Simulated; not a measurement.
# Os4Te8, PBE: a self-consistent calculation at fixed positions

Program: an electronic-structure code (development build), plane waves with its own PAW datasets. The cell is strained, with displaced atoms. It was generated, and needn't be a real material.

## Input

Lengths are in Å, energies in eV and positions fractional. Keys for the starting density, mixing and convergence are left out.

```yaml
crystal:
  lattice:
    - [6.140678, 0.000376, 0.003164]
    - [0.000376, 6.144474, 0.008552]
    - [0.003164, 0.008552, 6.132553]
  atoms:
    - { symbol: Os, position: [0.040616, 0.002314, 0.02518] }
    - { symbol: Os, position: [0.479305, 0.99016, 0.507905] }
    - { symbol: Os, position: [0.495951, 0.5403, 0.992065] }
    - { symbol: Os, position: [0.05408, 0.47555, 0.491434] }
    - { symbol: Te, position: [0.384734, 0.356905, 0.392389] }
    - { symbol: Te, position: [0.12089, 0.608576, 0.827672] }
    - { symbol: Te, position: [0.890161, 0.087423, 0.641064] }
    - { symbol: Te, position: [0.63548, 0.872845, 0.12034] }
    - { symbol: Te, position: [0.595925, 0.628973, 0.643214] }
    - { symbol: Te, position: [0.867823, 0.365271, 0.123439] }
    - { symbol: Te, position: [0.100588, 0.878658, 0.44582] }
    - { symbol: Te, position: [0.398881, 0.160487, 0.889249] }
kpoints:
  mp_grid: { grid: [3, 3, 3], shift: [0.0, 0.5, 0.0] }
magnetization:
  spin_polarized: false
scf:
  occupations: { method: fermi_dirac }
  lower_state_search: "off"
hamiltonian:
  pseudopotentials: { kind: paw }
  xc: pbe
basis:
  ecutwfc: 420
```

## Result

- Free energy: -101365.2241 eV per cell, -8447.1020 eV per atom (its zero depends on the PAW datasets)
- Energy extrapolated to zero smearing: -101365.1918 eV per cell
- Valence electrons: 192
- k-points at the start of the run: 14
- Spin: not polarised

Electrons near each atom are the smooth valence density's integral over a sphere (radii in Å: Os 1.40, Te 1.40). The spheres may overlap, only waves up to 11 Å⁻¹ are summed, and the values aren't ionic charges.

| Atom | Electrons |
|---|---|
| Os 1 | 15.14 |
| Os 2 | 15.44 |
| Os 3 | 15.66 |
| Os 4 | 15.70 |
| Te 5 | 14.79 |
| Te 6 | 14.68 |
| Te 7 | 14.74 |
| Te 8 | 14.52 |
| Te 9 | 14.69 |
| Te 10 | 14.38 |
| Te 11 | 14.93 |
| Te 12 | 14.52 |

Long-wave Fourier components of the smooth valence density, as its integral over the cell times exp(-iG·r), in electrons:

| h k l | d, Å | Re | Im |
|---|---|---|---|
| 0 1 0 | 6.144 | 1.33 | 0.15 |
| 1 0 0 | 6.141 | -1.96 | -8.22 |
| 0 0 1 | 6.133 | -4.21 | 8.51 |
| 0 1 1 | 4.347 | -8.52 | -4.69 |
| 1 1 0 | 4.344 | 1.22 | 2.21 |
| 1 -1 0 | 4.343 | 8.05 | 6.46 |
| 1 0 1 | 4.341 | 0.03 | 9.05 |
| 1 0 -1 | 4.337 | -10.1 | 10.3 |
| 0 1 -1 | 4.335 | 3.38 | 0.01 |
| 1 1 1 | 3.549 | 4.29 | -4.24 |
| 1 -1 -1 | 3.546 | 11.3 | -0.81 |
| 1 -1 1 | 3.542 | 9.49 | 0.37 |
| 1 1 -1 | 3.540 | 13.7 | -12.6 |
| 0 2 0 | 3.072 | 34.6 | 0.94 |

This state isn't known to be the ground state.
